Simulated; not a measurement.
# Cd2O8Cr2, a composed functional: a self-consistent calculation at fixed positions

Program: an electronic-structure code (development build), plane waves with its own PAW datasets. The cell is a known structure type with other elements put in, at an estimated volume. It was generated, and needn't be a real material.

## Input

Lengths are in Å, energies in eV and positions fractional. Keys for the starting density, mixing and convergence are left out.

```yaml
crystal:
  lattice:
    - [-3.554219, 3.554219, 3.124093]
    - [3.554219, -3.554219, 3.124093]
    - [3.554219, 3.554219, -3.124093]
  atoms:
    - { symbol: Cd, position: [0.875, 0.125, 0.75] }
    - { symbol: Cd, position: [0.125, 0.875, 0.25] }
    - { symbol: O, position: [0.634, 0.197, 0.437] }
    - { symbol: O, position: [0.197, 0.26, 0.563] }
    - { symbol: O, position: [0.26, 0.197, 0.063] }
    - { symbol: O, position: [0.197, 0.634, 0.937] }
    - { symbol: O, position: [0.366, 0.803, 0.563] }
    - { symbol: O, position: [0.803, 0.366, 0.063] }
    - { symbol: O, position: [0.74, 0.803, 0.937] }
    - { symbol: O, position: [0.803, 0.74, 0.437] }
    - { symbol: Cr, position: [0.625, 0.375, 0.25] }
    - { symbol: Cr, position: [0.375, 0.625, 0.75] }
kpoints:
  mp_grid: { grid: [4, 4, 4], shift: [0.5, 0.5, 0.5] }
magnetization:
  spin_polarized: false
scf:
  occupations: { method: cold, width: 0.0127 }
  lower_state_search: "off"
hamiltonian:
  pseudopotentials: { kind: paw }
  xc:
    exchange: { pbe: { weight: 1.0, kappa: 0.57, mu: 0.1556 } }
    correlation: pbesol
basis:
  ecutwfc: 420
```

## Result

- Free energy: -27633.2865 eV per cell, -2302.7739 eV per atom (its zero depends on the PAW datasets)
- Energy extrapolated to zero smearing: -27633.2865 eV per cell
- Valence electrons: 116
- k-points at the start of the run: 11
- Spin: not polarised

Electrons near each atom are the smooth valence density's integral over a sphere (radii in Å: Cd 1.40, O 0.95, Cr 1.40). The spheres may overlap, only waves up to 11 Å⁻¹ are summed, and the values aren't ionic charges.

| Atom | Electrons |
|---|---|
| Cd 1 | 18.66 |
| Cd 2 | 18.66 |
| O 3 | 5.60 |
| O 4 | 5.60 |
| O 5 | 5.60 |
| O 6 | 5.60 |
| O 7 | 5.60 |
| O 8 | 5.60 |
| O 9 | 5.60 |
| O 10 | 5.60 |
| Cr 11 | 15.56 |
| Cr 12 | 15.56 |

Long-wave Fourier components of the smooth valence density, as the integral over the cell of the density times exp(-iG·r), in electrons:

| h k l | d, Å | Re | Im |
|---|---|---|---|
| 0 1 -1 | 4.693 | -6.54 | 0.00 |
| 1 0 0 | 4.693 | 6.54 | 0.00 |
| 1 0 -1 | 4.693 | 6.54 | 0.00 |
| 0 1 0 | 4.693 | 6.54 | 0.00 |
| 1 -1 1 | 3.554 | -55.3 | 0.00 |
| 1 -1 -1 | 3.554 | 55.3 | 0.00 |
| 1 0 1 | 2.833 | 4.27 | 0.00 |
| 1 0 -2 | 2.833 | 4.27 | 0.00 |
| 0 1 1 | 2.833 | -4.27 | 0.00 |
| 0 1 -2 | 2.833 | 4.27 | 0.00 |
| 1 -2 0 | 2.833 | 4.27 | 0.00 |
| 1 -2 1 | 2.833 | 4.27 | 0.00 |
| 2 -1 0 | 2.833 | 4.27 | 0.00 |
| 2 -1 -1 | 2.833 | -4.27 | 0.00 |

This state isn't known to be the ground state. Spin polarisation was switched off, and a magnetic state may lie much lower.
